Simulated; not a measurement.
# Os12Lu6Si12, a composed functional: a self-consistent calculation at fixed positions

Program: an electronic-structure code (development build), plane waves with its own PAW datasets. The cell is a slab in vacuum. It was generated, and needn't be a real material.

## Input

Lengths are in Å, energies in eV and positions fractional. Keys for the starting density, mixing and convergence are left out.

```yaml
crystal:
  lattice:
    - [5.867773, 0.0, 0.0]
    - [1.415348, -3.942874, 0.0]
    - [0.0, 0.0, 33.075817]
  atoms:
    - { symbol: Os, position: [0.492176, 0.241188, 0.006981] }
    - { symbol: Os, position: [0.814248, 0.1036, 0.121353] }
    - { symbol: Os, position: [0.108976, 0.908765, 0.238531] }
    - { symbol: Os, position: [0.429927, 0.710798, 0.346453] }
    - { symbol: Os, position: [0.766729, 0.542077, 0.460585] }
    - { symbol: Os, position: [0.052079, 0.357891, 0.573757] }
    - { symbol: Os, position: [0.670561, 0.63987, 0.070163] }
    - { symbol: Os, position: [0.972063, 0.531197, 0.180438] }
    - { symbol: Os, position: [0.255835, 0.309502, 0.296343] }
    - { symbol: Os, position: [0.598773, 0.103511, 0.401753] }
    - { symbol: Os, position: [0.928937, 0.969285, 0.520574] }
    - { symbol: Os, position: [0.212331, 0.809209, 0.638258] }
    - { symbol: Lu, position: [0.094943, 0.95622, 0.034682] }
    - { symbol: Lu, position: [0.379353, 0.818036, 0.147718] }
    - { symbol: Lu, position: [0.720645, 0.575258, 0.256357] }
    - { symbol: Lu, position: [0.046785, 0.344703, 0.37198] }
    - { symbol: Lu, position: [0.344818, 0.244596, 0.489601] }
    - { symbol: Lu, position: [0.655108, 0.028404, 0.604876] }
    - { symbol: Si, position: [0.45058, 0.263374, 0.080951] }
    - { symbol: Si, position: [0.793862, 0.055364, 0.191767] }
    - { symbol: Si, position: [0.098911, 0.924374, 0.308783] }
    - { symbol: Si, position: [0.40057, 0.708206, 0.418695] }
    - { symbol: Si, position: [0.677834, 0.562507, 0.533054] }
    - { symbol: Si, position: [0.991493, 0.347964, 0.64283] }
    - { symbol: Si, position: [0.007592, 0.490537, 0.108026] }
    - { symbol: Si, position: [0.344, 0.248714, 0.222619] }
    - { symbol: Si, position: [0.674791, 0.078485, 0.333893] }
    - { symbol: Si, position: [0.951369, 0.984957, 0.451809] }
    - { symbol: Si, position: [0.273453, 0.74104, 0.563435] }
    - { symbol: Si, position: [0.589041, 0.586232, 0.674629] }
kpoints:
  mp_grid: { grid: [3, 5, 1], shift: [0.5, 0.5, 0.0] }
magnetization:
  spin_polarized: false
scf:
  occupations: { method: fermi_dirac }
  lower_state_search: "off"
hamiltonian:
  pseudopotentials: { kind: paw }
  xc: { exchange: { rpw86: 0.78, slater: 0.22 }, correlation: pbesol }
basis:
  ecutwfc: 420
```

## Result

- Free energy: -232611.1521 eV per cell, -7753.7051 eV per atom (its zero depends on the PAW datasets)
- Energy extrapolated to zero smearing: -232610.7945 eV per cell
- Valence electrons: 390
- k-points at the start of the run: 8
- Spin: not polarised

Electrons near each atom are the smooth valence density's integral over a sphere (radii in Å: Os 1.40, Lu 1.40, Si 1.40). The spheres may overlap, only waves up to 11 Å⁻¹ are summed, and the values aren't ionic charges.

| Atom | Electrons |
|---|---|
| Os 1 | 14.48 |
| Os 2 | 15.16 |
| Os 3 | 15.14 |
| Os 4 | 15.14 |
| Os 5 | 15.07 |
| Os 6 | 15.09 |
| Os 7 | 14.98 |
| Os 8 | 15.21 |
| Os 9 | 15.19 |
| Os 10 | 15.05 |
| Os 11 | 15.09 |
| Os 12 | 14.91 |
| Lu 13 | 22.68 |
| Lu 14 | 22.79 |
| Lu 15 | 22.85 |
| Lu 16 | 22.93 |
| Lu 17 | 22.77 |
| Lu 18 | 22.78 |
| Si 19 | 3.91 |
| Si 20 | 4.45 |
| Si 21 | 4.74 |
| Si 22 | 3.93 |
| Si 23 | 3.82 |
| Si 24 | 3.96 |
| Si 25 | 4.25 |
| Si 26 | 3.74 |
| Si 27 | 3.87 |
| Si 28 | 4.15 |
| Si 29 | 3.93 |
| Si 30 | 3.16 |

Long-wave Fourier components of the smooth valence density, as its integral over the cell times exp(-iG·r), in electrons:

| h k l | d, Å | Re | Im |
|---|---|---|---|
| 0 0 1 | 33.076 | -70.1 | -137 |
| 0 0 2 | 16.538 | 43.3 | -68.6 |
| 0 0 3 | 11.025 | 10.5 | 1.89 |
| 0 0 4 | 8.269 | -13.5 | -34.4 |
| 0 0 5 | 6.615 | 23.8 | -22.9 |
| 1 0 0 | 5.523 | 9.12 | -3.59 |
| 0 0 6 | 5.513 | 14.7 | 1.85 |
| 1 0 1 | 5.447 | -6.62 | -7.23 |
| 1 0 -1 | 5.447 | -1.71 | 5.24 |
| 1 0 2 | 5.238 | 4.65 | -5.62 |
| 1 0 -2 | 5.238 | -17.8 | 14.3 |
| 1 0 3 | 4.938 | -6.21 | -1.66 |
| 1 0 -3 | 4.938 | -10.9 | -33.7 |
| 0 0 7 | 4.725 | -10.3 | -22.0 |

This state isn't known to be the ground state.
